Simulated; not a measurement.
# Ge2BLi4, PBE: a self-consistent calculation at fixed positions

Program: an electronic-structure code (development build), plane waves with its own PAW datasets. The cell is strained, with displaced atoms. It was generated, and needn't be a real material.

## Input

Lengths are in Å, energies in eV and positions fractional. Keys for the starting density, mixing and convergence are left out.

```yaml
crystal:
  lattice:
    - [4.305054, 0.07204, -0.076088]
    - [-2.090138, 3.813477, 0.054307]
    - [-2.235903, 1.272856, 6.06381]
  atoms:
    - { symbol: Ge, position: [0.405458, 0.590633, 0.218672] }
    - { symbol: Ge, position: [0.271084, 0.751864, 0.792549] }
    - { symbol: B, position: [0.107308, 0.866118, 0.368264] }
    - { symbol: Li, position: [0.814807, 0.145281, 0.504876] }
    - { symbol: Li, position: [0.690038, 0.308447, 0.102] }
    - { symbol: Li, position: [0.998376, 0.017583, 0.986279] }
    - { symbol: Li, position: [0.548461, 0.445551, 0.629783] }
kpoints:
  mp_grid: { grid: [5, 5, 3], shift: [0.5, 0.5, 0.0] }
magnetization:
  spin_polarized: false
scf:
  occupations: { method: fermi_dirac }
  lower_state_search: "off"
hamiltonian:
  pseudopotentials: { kind: paw }
  xc: pbe
basis:
  ecutwfc: 420
```

## Result

- Free energy: -9563.8132 eV per cell, -1366.2590 eV per atom (its zero depends on the PAW datasets)
- Energy extrapolated to zero smearing: -9563.7746 eV per cell
- Valence electrons: 43
- k-points at the start of the run: 38
- Spin: not polarised

Electrons near each atom are the smooth valence density's integral over a sphere (radii in Å: Ge 1.40, B 1.15, Li 1.40). The spheres may overlap, only waves up to 11 Å⁻¹ are summed, and the values aren't ionic charges.

| Atom | Electrons |
|---|---|
| Ge 1 | 12.92 |
| Ge 2 | 12.92 |
| B 3 | 2.27 |
| Li 4 | 2.71 |
| Li 5 | 2.86 |
| Li 6 | 2.86 |
| Li 7 | 2.86 |

Long-wave Fourier components of the smooth valence density, as its integral over the cell times exp(-iG·r), in electrons:

| h k l | d, Å | Re | Im |
|---|---|---|---|
| 0 0 1 | 6.017 | 4.41 | -1.30 |
| 0 1 0 | 3.756 | -7.13 | 13.5 |
| 1 0 0 | 3.707 | -8.79 | -13.4 |
| 1 -1 -1 | 3.652 | -8.44 | 13.9 |
| 0 1 1 | 3.552 | -5.21 | 10.6 |
| 1 0 -1 | 3.543 | -5.15 | -9.43 |
| 1 -1 0 | 3.385 | -4.87 | 8.54 |
| 0 0 2 | 3.009 | -13.4 | -0.81 |
| 0 1 -1 | 2.915 | 3.24 | -3.47 |
| 1 -1 -2 | 2.913 | 3.26 | -1.41 |
| 1 0 1 | 2.873 | 3.09 | 1.40 |
| 1 0 -2 | 2.656 | 4.73 | 8.79 |
| 0 1 2 | 2.645 | 3.85 | -8.09 |
| 1 -1 1 | 2.541 | 5.10 | -8.90 |

This state isn't known to be the ground state.
